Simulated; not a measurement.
# Cu2Sc2O4, r2SCAN +U: a self-consistent calculation at fixed positions

Program: an electronic-structure code (development build), plane waves with its own PAW datasets. The cell matches entry 4000156 of the Crystallography Open Database, at 1.041 times its volume per atom.

## Input

Lengths are in Å, energies in eV and positions fractional. Keys for the starting density, mixing and convergence are left out.

```yaml
crystal:
  lattice:
    - [3.25824974, 0.0, 0.0]
    - [-1.62912487, 2.82173185, 0.0]
    - [0.0, 0.0, 11.54030178]
  atoms:
    - { symbol: Cu, position: [0.3333, 0.6667, 0.25] }
    - { symbol: Cu, position: [0.6666, 0.3333, 0.75] }
    - { symbol: Sc, position: [0.0, 0.0, 0.5] }
    - { symbol: Sc, position: [0.0, 0.0, 0.0] }
    - { symbol: O, position: [0.3333, 0.6667, 0.08928] }
    - { symbol: O, position: [0.6666, 0.3333, 0.58928] }
    - { symbol: O, position: [0.3333, 0.6667, 0.41072] }
    - { symbol: O, position: [0.6667, 0.3334, 0.91072] }
kpoints:
  mp_grid: { grid: [6, 6, 2], shift: [0.0, 0.0, 0.0] }
magnetization:
  spin_polarized: false
scf:
  occupations: { method: fermi_dirac }
hamiltonian:
  pseudopotentials: { kind: paw }
  xc: r2scan
  hubbard:
    projectors: all-electron-ortho-atomic
    sites: [{ species: Cu, l: d, u_eff: 3.11 }]
basis:
  ecutwfc: 500
```

## Result

- Free energy: -19827.4297 eV per cell, -2478.4287 eV per atom (its zero depends on the PAW datasets)
- Energy extrapolated to zero smearing: -19827.4297 eV per cell
- Valence electrons: 84
- k-points at the start of the run: 40
- Spin: not polarised

Electrons near each atom are the smooth valence density's integral over a sphere (radii in Å: Cu 1.40, Sc 1.40, O 0.95). The spheres may overlap, only waves up to 11 Å⁻¹ are summed, and the values aren't ionic charges.

| Atom | Electrons |
|---|---|
| Cu 1 | 18.92 |
| Cu 2 | 18.92 |
| Sc 3 | 9.82 |
| Sc 4 | 9.82 |
| O 5 | 5.78 |
| O 6 | 5.78 |
| O 7 | 5.78 |
| O 8 | 5.78 |

Eigenvalues of the Hubbard occupation matrices (for one spin):

- Cu 1 3d: 0.88 1.00 1.00 1.00 1.00
- Cu 2 3d: 0.88 1.00 1.00 1.00 1.00

Long-wave Fourier components of the smooth valence density, as its integral over the cell times exp(-iG·r), in electrons:

| h k l | d, Å | Re | Im |
|---|---|---|---|
| 0 0 2 | 5.770 | -7.09 | 0.00 |
| 0 0 4 | 2.885 | 29.9 | 0.00 |
| 0 1 0 | 2.822 | -11.0 | 0.00 |
| 1 0 0 | 2.822 | -11.0 | -0.01 |
| 1 -1 0 | 2.822 | -11.0 | -0.01 |
| 0 1 1 | 2.741 | 32.0 | 0.00 |
| 0 1 -1 | 2.741 | -32.0 | 0.00 |
| 1 0 1 | 2.741 | -32.0 | -0.01 |
| 1 0 -1 | 2.741 | 32.0 | 0.01 |
| 1 -1 1 | 2.741 | 32.0 | 0.01 |
| 1 -1 -1 | 2.741 | -32.0 | -0.01 |
| 0 1 2 | 2.535 | 20.7 | 0.00 |
| 0 1 -2 | 2.535 | 20.7 | 0.00 |
| 1 0 2 | 2.535 | 20.7 | 0.01 |

This state isn't known to be the ground state.
